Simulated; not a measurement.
# S2Tl3NaO5C, PBE: a self-consistent calculation at fixed positions

Program: an electronic-structure code (development build), plane waves with its own PAW datasets. The cell is a crystal's, with a point defect. It was generated, and needn't be a real material.

## Input

Lengths are in Å, energies in eV and positions fractional. Keys for the starting density, mixing and convergence are left out.

```yaml
crystal:
  lattice:
    - [2.888642, 5.018284, 0.000293]
    - [-2.895932, 5.022493, 0.00163]
    - [-0.001686, 0.001401, 7.299909]
  atoms:
    - { symbol: S, position: [0.322363, 0.312236, 0.217807] }
    - { symbol: S, position: [0.639593, 0.682433, 0.817036] }
    - { symbol: Tl, position: [0.374368, 0.373473, 0.611108] }
    - { symbol: Tl, position: [0.689469, 0.674936, 0.366727] }
    - { symbol: Na, position: [0.961444, 0.019538, 0.52075] }
    - { symbol: O, position: [0.15197, 0.207555, 0.274895] }
    - { symbol: O, position: [0.609887, 0.204576, 0.277561] }
    - { symbol: O, position: [0.218661, 0.563197, 0.28036] }
    - { symbol: C, position: [0.409691, 0.778723, 0.718759] }
    - { symbol: O, position: [0.807637, 0.814521, 0.713976] }
    - { symbol: O, position: [0.792053, 0.374144, 0.726006] }
    - { symbol: Tl, position: [0.981876, 0.982196, 0.01924] }
kpoints:
  mp_grid: { grid: [4, 4, 3], shift: [0.5, 0.5, 0.5] }
magnetization:
  spin_polarized: false
scf:
  occupations: { method: fermi_dirac, width: 0.0237 }
  lower_state_search: "off"
hamiltonian:
  pseudopotentials: { kind: paw }
  xc: pbe
total_charge: -1
basis:
  ecutwfc: 420
```

## Result

- Free energy: -40693.5361 eV per cell, -3391.1280 eV per atom (its zero depends on the PAW datasets)
- Energy extrapolated to zero smearing: -40693.5278 eV per cell
- Valence electrons: 95
- k-points at the start of the run: 24
- Spin: not polarised

Electrons near each atom are the smooth valence density's integral over a sphere (radii in Å: S 1.32, Tl 1.40, Na 1.40, O 0.95, C 1.06). The spheres may overlap, only waves up to 11 Å⁻¹ are summed, and the values aren't ionic charges.

| Atom | Electrons |
|---|---|
| S 1 | 9.71 |
| S 2 | 7.40 |
| Tl 3 | 11.29 |
| Tl 4 | 11.21 |
| Na 5 | 8.36 |
| O 6 | 5.97 |
| O 7 | 5.90 |
| O 8 | 6.18 |
| C 9 | 4.43 |
| O 10 | 5.71 |
| O 11 | 5.70 |
| Tl 12 | 11.19 |

Long-wave Fourier components of the smooth valence density, as its integral over the cell times exp(-iG·r), in electrons:

| h k l | d, Å | Re | Im |
|---|---|---|---|
| 0 0 1 | 7.300 | -16.0 | -3.54 |
| 1 1 0 | 5.020 | 5.93 | 7.03 |
| 0 1 0 | 5.015 | -0.29 | -1.95 |
| 1 0 0 | 5.009 | 2.60 | 6.77 |
| 1 1 1 | 4.137 | 8.96 | 2.78 |
| 1 1 -1 | 4.136 | 0.03 | -8.19 |
| 0 1 1 | 4.135 | 0.75 | 2.02 |
| 0 1 -1 | 4.133 | 16.6 | 2.49 |
| 1 0 -1 | 4.131 | 16.8 | 0.35 |
| 1 0 1 | 4.130 | -1.82 | -3.18 |
| 0 0 2 | 3.650 | -15.4 | -2.60 |
| 1 1 2 | 2.953 | 27.4 | -5.08 |
| 0 1 2 | 2.952 | 6.65 | -0.39 |
| 1 1 -2 | 2.952 | 3.00 | 9.33 |

This state isn't known to be the ground state.
